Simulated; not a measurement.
# MgF5Al, PBEsol: a self-consistent calculation at fixed positions

Program: an electronic-structure code (development build), plane waves with its own PAW datasets. The cell is a crystal's, with a point defect. It was generated, and needn't be a real material.

## Input

Lengths are in Å, energies in eV and positions fractional. Keys for the starting density, mixing and convergence are left out.

```yaml
crystal:
  lattice:
    - [-0.049631, -0.012644, 3.44227]
    - [3.519796, -2.971352, 1.681155]
    - [3.487601, 2.874224, -1.782966]
  atoms:
    - { symbol: Mg, position: [0.927424, 0.024766, 0.976178] }
    - { symbol: F, position: [0.028864, 0.514465, 0.480605] }
    - { symbol: F, position: [0.045856, 0.736547, 0.773366] }
    - { symbol: F, position: [0.035819, 0.24588, 0.26374] }
    - { symbol: F, position: [0.542136, 0.477333, 0.527781] }
    - { symbol: Al, position: [0.653002, 0.766694, 0.222963] }
    - { symbol: F, position: [0.250106, 0.218526, 0.768407] }
kpoints:
  mp_grid: { grid: [6, 4, 4], shift: [0.5, 0.0, 0.5] }
magnetization:
  spin_polarized: false
scf:
  occupations: { method: gaussian, width: 0.1906 }
  lower_state_search: "off"
hamiltonian:
  pseudopotentials: { kind: paw }
  xc: pbesol
basis:
  ecutwfc: 420
```

## Result

- Free energy: -6428.4457 eV per cell, -918.3494 eV per atom (its zero depends on the PAW datasets)
- Energy extrapolated to zero smearing: -6428.4174 eV per cell
- Valence electrons: 48
- k-points at the start of the run: 48
- Spin: not polarised

Electrons near each atom are the smooth valence density's integral over a sphere (radii in Å: Mg 1.40, F 0.96, Al 1.40). The spheres may overlap, only waves up to 11 Å⁻¹ are summed, and the values aren't ionic charges.

| Atom | Electrons |
|---|---|
| Mg 1 | 10.63 |
| F 2 | 6.94 |
| F 3 | 6.73 |
| F 4 | 6.75 |
| F 5 | 6.64 |
| Al 6 | 3.58 |
| F 7 | 6.71 |

Long-wave Fourier components of the smooth valence density, as its integral over the cell times exp(-iG·r), in electrons:

| h k l | d, Å | Re | Im |
|---|---|---|---|
| 0 1 0 | 4.544 | -3.13 | -6.58 |
| 0 0 1 | 4.420 | -2.76 | 6.54 |
| 0 1 1 | 3.502 | 13.9 | 1.16 |
| 1 0 -1 | 3.125 | 1.19 | 2.43 |
| 1 1 0 | 3.053 | 1.30 | 1.58 |
| 1 1 -1 | 2.974 | 15.7 | 2.68 |
| 1 0 0 | 2.953 | 16.6 | -4.36 |
| 0 1 -1 | 2.916 | 22.2 | -1.39 |
| 1 -1 -1 | 2.302 | -3.77 | 0.24 |
| 1 0 -2 | 2.279 | -4.31 | 3.27 |
| 0 2 0 | 2.272 | 1.41 | -4.31 |
| 1 2 0 | 2.255 | -4.75 | 4.57 |
| 1 1 1 | 2.215 | -2.39 | 1.76 |
| 0 0 2 | 2.210 | 1.29 | 4.54 |

This state isn't known to be the ground state.
